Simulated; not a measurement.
# CsCrH6Si6, PBE: a self-consistent calculation at fixed positions

Program: an electronic-structure code (development build), plane waves with its own PAW datasets. The cell is a crystal's, with a point defect. It was generated, and needn't be a real material.

## Input

Lengths are in Å, energies in eV and positions fractional. Keys for the starting density, mixing and convergence are left out.

```yaml
crystal:
  lattice:
    - [-0.002393, 4.929108, 4.887378]
    - [5.079367, -0.177804, 5.062789]
    - [4.968301, 4.993454, -0.066739]
  atoms:
    - { symbol: Cs, position: [0.263568, 0.248081, 0.24318] }
    - { symbol: Cr, position: [0.736952, 0.753654, 0.756163], spin: -2.74 }
    - { symbol: H, position: [0.758147, 0.239677, 0.238239] }
    - { symbol: H, position: [0.239887, 0.745404, 0.246243] }
    - { symbol: H, position: [0.24396, 0.751993, 0.757655] }
    - { symbol: H, position: [0.747977, 0.257188, 0.762731] }
    - { symbol: H, position: [0.252426, 0.237707, 0.746694] }
    - { symbol: H, position: [0.750389, 0.751696, 0.255092] }
    - { symbol: Si, position: [0.870948, 0.120733, 0.129434] }
    - { symbol: Si, position: [0.126325, 0.8702, 0.130191] }
    - { symbol: Si, position: [0.128853, 0.877949, 0.868665] }
    - { symbol: Si, position: [0.869143, 0.126157, 0.872767] }
    - { symbol: Si, position: [0.123556, 0.129655, 0.872877] }
    - { symbol: Si, position: [0.864519, 0.877464, 0.126335] }
kpoints:
  mp_grid: { grid: [3, 3, 3], shift: [0.0, 0.5, 0.0] }
magnetization:
  spin_polarized: true
scf:
  occupations: { method: fermi_dirac }
  lower_state_search: "off"
hamiltonian:
  pseudopotentials: { kind: paw }
  xc: pbe
basis:
  ecutwfc: 420
```

## Result

- Free energy: -12908.8724 eV per cell, -922.0623 eV per atom (its zero depends on the PAW datasets)
- Valence electrons: 53
- Spin: collinear
- Total spin moment of the cell: about -3.7 μB

Electrons near each atom are the smooth valence density's integral over a sphere (radii in Å: Cs 1.40, Cr 1.40, H 0.66, Si 1.40). The spheres may overlap, only waves up to 11 Å⁻¹ are summed, and the values aren't ionic charges. The spin moments are the program's own, from other spheres that don't overlap.

| Atom | Electrons | Spin moment, μB |
|---|---|---|
| Cs 1 | 6.69 | 0.04 |
| Cr 2 | 12.73 | -4.45 |
| H 3 | 0.97 | 0.00 |
| H 4 | 0.95 | 0.00 |
| H 5 | 0.92 | 0.00 |
| H 6 | 0.94 | 0.00 |
| H 7 | 0.93 | 0.00 |
| H 8 | 0.91 | 0.00 |
| Si 9 | 6.50 | 0.00 |
| Si 10 | 6.26 | 0.00 |
| Si 11 | 6.32 | 0.00 |
| Si 12 | 6.38 | 0.00 |
| Si 13 | 6.35 | 0.00 |
| Si 14 | 6.34 | 0.00 |

Long-wave Fourier components of the smooth valence density, as its integral over the cell times exp(-iG·r), in electrons:

| h k l | d, Å | Re | Im |
|---|---|---|---|
| 0 1 0 | 5.984 | 13.1 | 5.99 |
| 0 0 1 | 5.811 | 13.0 | 6.06 |
| 1 0 0 | 5.712 | 10.5 | 6.30 |
| 1 1 1 | 5.709 | 13.0 | -5.91 |
| 1 0 1 | 5.045 | -5.53 | -0.04 |
| 0 1 1 | 5.023 | -5.34 | 0.23 |
| 1 1 0 | 5.003 | -5.46 | -0.07 |
| 0 1 -1 | 3.640 | 16.6 | -0.06 |
| 1 -1 0 | 3.599 | 16.4 | 0.86 |
| 1 2 1 | 3.582 | 16.7 | -0.21 |
| 1 1 2 | 3.522 | 16.2 | -0.09 |
| 1 0 -1 | 3.509 | 15.8 | 0.98 |
| 2 1 1 | 3.471 | 15.8 | 0.60 |
| 1 -1 1 | 3.104 | 1.37 | 6.53 |

This state isn't known to be the ground state.
